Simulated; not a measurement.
# AgRh2Sb2, r2SCAN: a self-consistent calculation at fixed positions

Program: an electronic-structure code (development build), plane waves with its own PAW datasets. The cell is a known structure type with other elements put in, at an estimated volume. It was generated, and needn't be a real material.

## Input

Lengths are in Å, energies in eV and positions fractional. Keys for the starting density, mixing and convergence are left out.

```yaml
crystal:
  lattice:
    - [0.0, 3.88737117, 0.0]
    - [3.88737117, 0.0, 0.0]
    - [1.94368608, 1.94368608, -6.4986359]
  atoms:
    - { symbol: Ag, position: [0.0, 0.0, 0.0] }
    - { symbol: Rh, position: [0.75, 0.25, 0.5] }
    - { symbol: Rh, position: [0.25, 0.75, 0.5] }
    - { symbol: Sb, position: [0.36, 0.36, 0.28] }
    - { symbol: Sb, position: [0.64, 0.64, 0.72] }
kpoints:
  mp_grid: { grid: [5, 5, 3], shift: [0.0, 0.0, 0.5] }
magnetization:
  spin_polarized: false
scf:
  occupations: { method: gaussian, width: 0.0523 }
  lower_state_search: "off"
hamiltonian:
  pseudopotentials: { kind: paw }
  xc: r2scan
basis:
  ecutwfc: 500
```

## Result

- Free energy: -33431.5537 eV per cell, -6686.3107 eV per atom (its zero depends on the PAW datasets)
- Energy extrapolated to zero smearing: -33431.5515 eV per cell
- Valence electrons: 83
- k-points at the start of the run: 24
- Spin: not polarised

Electrons near each atom are the smooth valence density's integral over a sphere (radii in Å: Ag 1.40, Rh 1.40, Sb 1.40). The spheres may overlap, only waves up to 11 Å⁻¹ are summed, and the values aren't ionic charges.

| Atom | Electrons |
|---|---|
| Ag 1 | 17.83 |
| Rh 2 | 16.95 |
| Rh 3 | 16.95 |
| Sb 4 | 13.64 |
| Sb 5 | 13.64 |

Long-wave Fourier components of the smooth valence density, as its integral over the cell times exp(-iG·r), in electrons:

| h k l | d, Å | Re | Im |
|---|---|---|---|
| 0 0 1 | 6.499 | -18.3 | 0.00 |
| 0 1 0 | 3.724 | 1.17 | 0.00 |
| 0 1 1 | 3.724 | 1.17 | 0.00 |
| 1 0 0 | 3.724 | 1.17 | 0.00 |
| 1 0 1 | 3.724 | 1.17 | 0.00 |
| 0 0 2 | 3.249 | 18.6 | 0.00 |
| 0 1 2 | 2.893 | 27.4 | 0.00 |
| 0 1 -1 | 2.893 | 27.4 | 0.00 |
| 1 0 2 | 2.893 | 27.4 | 0.00 |
| 1 0 -1 | 2.893 | 27.4 | 0.00 |
| 1 1 1 | 2.749 | 8.39 | 0.00 |
| 1 -1 0 | 2.749 | 8.40 | 0.00 |
| 1 1 0 | 2.532 | 26.5 | 0.00 |
| 1 1 2 | 2.532 | 26.5 | 0.00 |

This state isn't known to be the ground state.
